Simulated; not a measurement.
# OH2, a composed functional: a self-consistent calculation at fixed positions

Program: an electronic-structure code (development build), plane waves with its own PAW datasets. The system is an isolated atom, molecule or cluster in a periodic box.

## Input

Lengths are in Å, energies in eV and positions fractional. Keys for the starting density, mixing and convergence are left out.

```yaml
crystal:
  lattice:
    - [11.03792, 0.0, 0.0]
    - [0.0, 12.036513, 0.0]
    - [0.0, 0.0, 11.554528]
  atoms:
    - { symbol: O, position: [0.489602341, 0.524165495, 0.536442322] }
    - { symbol: H, position: [0.485253544, 0.444995164, 0.520346024] }
    - { symbol: H, position: [0.514746456, 0.555004836, 0.463557678] }
kpoints:
  mp_grid: { grid: [1, 1, 1], shift: [0, 0, 0] }
magnetization:
  spin_polarized: false
scf:
  occupations: { method: fermi_dirac }
hamiltonian:
  pseudopotentials: { kind: paw }
  xc:
    exchange: pbe
    correlation: pbe
    exx: { coeff: 0.482, omega: 0.176 }
basis:
  ecutwfc: 420
```

## Result

- Free energy: -599.0157 eV per cell, -199.6719 eV per atom (its zero depends on the PAW datasets)
- Valence electrons: 8
- k-points at the start of the run: 1
- Spin: not polarised

Electrons near each atom are the smooth valence density's integral over a sphere (radii in Å: O 0.95, H 0.66). The spheres may overlap, only waves up to 11 Å⁻¹ are summed, and the values aren't ionic charges.

| Atom | Electrons |
|---|---|
| O 1 | 6.00 |
| H 2 | 1.05 |
| H 3 | 1.07 |

Long-wave Fourier components of the smooth valence density, as its integral over the cell times exp(-iG·r), in electrons:

| h k l | d, Å | Re | Im |
|---|---|---|---|
| 0 1 0 | 12.037 | -7.67 | 0.98 |
| 0 0 1 | 11.555 | -7.60 | 1.41 |
| 1 0 0 | 11.038 | -7.74 | -0.42 |
| 0 1 1 | 8.335 | 7.14 | -2.29 |
| 0 1 -1 | 8.335 | 7.45 | 0.43 |
| 1 1 0 | 8.135 | 7.45 | -0.55 |
| 1 -1 0 | 8.135 | 7.38 | 1.36 |
| 1 0 1 | 7.981 | 7.45 | -0.96 |
| 1 0 -1 | 7.981 | 7.25 | 1.77 |
| 1 1 1 | 6.652 | -7.03 | 1.84 |
| 1 1 -1 | 6.652 | -7.14 | -0.82 |
| 1 -1 1 | 6.652 | -7.27 | 0.02 |
| 1 -1 -1 | 6.652 | -6.78 | -2.59 |
| 0 2 0 | 6.018 | 6.76 | -1.81 |

This state isn't known to be the ground state.
